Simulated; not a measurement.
# BaB2O5Cu, r2SCAN: a self-consistent calculation at fixed positions

Program: an electronic-structure code (development build), plane waves with its own PAW datasets. The cell is strained, with displaced atoms. It was generated, and needn't be a real material.

## Input

Lengths are in Å, energies in eV and positions fractional. Keys for the starting density, mixing and convergence are left out.

```yaml
crystal:
  lattice:
    - [3.070218, 4.379328, 0.005804]
    - [3.584936, -4.743534, 0.178716]
    - [0.323534, 0.050636, -3.940585]
  atoms:
    - { symbol: Ba, position: [0.998453, 0.994504, 0.994063] }
    - { symbol: B, position: [0.476739, 0.858856, 0.58641] }
    - { symbol: B, position: [0.136487, 0.510094, 0.42528] }
    - { symbol: O, position: [0.232391, 0.752671, 0.483937] }
    - { symbol: O, position: [0.546624, 0.083561, 0.73253] }
    - { symbol: O, position: [0.925982, 0.465934, 0.263339] }
    - { symbol: O, position: [0.664828, 0.767826, 0.531777] }
    - { symbol: O, position: [0.245484, 0.334918, 0.457769] }
    - { symbol: Cu, position: [0.585994, 0.403902, 0.499076], spin: 1.0 }
kpoints:
  mp_grid: { grid: [4, 3, 5], shift: [0.0, 0.5, 0.5] }
magnetization:
  spin_polarized: true
scf:
  occupations: { method: fermi_dirac, width: 0.1021 }
hamiltonian:
  pseudopotentials: { kind: paw }
  xc: r2scan
basis:
  ecutwfc: 500
```

## Result

- Free energy: -15759.2668 eV per cell, -1751.0296 eV per atom (its zero depends on the PAW datasets)
- Energy extrapolated to zero smearing: -15759.2665 eV per cell
- Valence electrons: 65
- k-points at the start of the run: 31
- Spin: collinear
- Total spin moment of the cell: about 1.0 μB

Electrons near each atom are the smooth valence density's integral over a sphere (radii in Å: Ba 1.40, B 1.15, O 0.95, Cu 1.40). The spheres may overlap, only waves up to 11 Å⁻¹ are summed, and the values aren't ionic charges. The spin moments are the program's own, from other spheres that don't overlap.

| Atom | Electrons | Spin moment, μB |
|---|---|---|
| Ba 1 | 7.33 | 0.00 |
| B 2 | 5.74 | 0.00 |
| B 3 | 5.80 | 0.00 |
| O 4 | 6.10 | 0.00 |
| O 5 | 5.83 | 0.07 |
| O 6 | 5.98 | 0.04 |
| O 7 | 5.98 | 0.07 |
| O 8 | 5.97 | 0.07 |
| Cu 9 | 19.11 | 0.64 |

Long-wave Fourier components of the smooth valence density, as the integral over the cell of the density times exp(-iG·r), in electrons:

| h k l | d, Å | Re | Im |
|---|---|---|---|
| 0 1 0 | 5.659 | -10.8 | -5.47 |
| 1 0 0 | 5.080 | -11.1 | 4.89 |
| 1 -1 0 | 4.539 | 3.08 | -9.78 |
| 0 0 1 | 3.946 | -29.9 | -0.67 |
| 1 1 0 | 3.308 | 6.59 | 2.33 |
| 0 1 1 | 3.280 | 17.7 | 13.4 |
| 1 0 1 | 3.215 | 16.7 | -11.9 |
| 0 1 -1 | 3.196 | 18.8 | -8.19 |
| 1 -1 1 | 3.028 | -3.21 | 7.55 |
| 1 0 -1 | 3.027 | 20.0 | 8.12 |
| 1 -1 -1 | 2.930 | -3.05 | 7.08 |
| 1 -2 0 | 2.877 | 6.16 | 14.4 |
| 0 2 0 | 2.830 | 4.24 | 17.3 |
| 2 -1 0 | 2.641 | 3.38 | 13.0 |

This state isn't known to be the ground state.
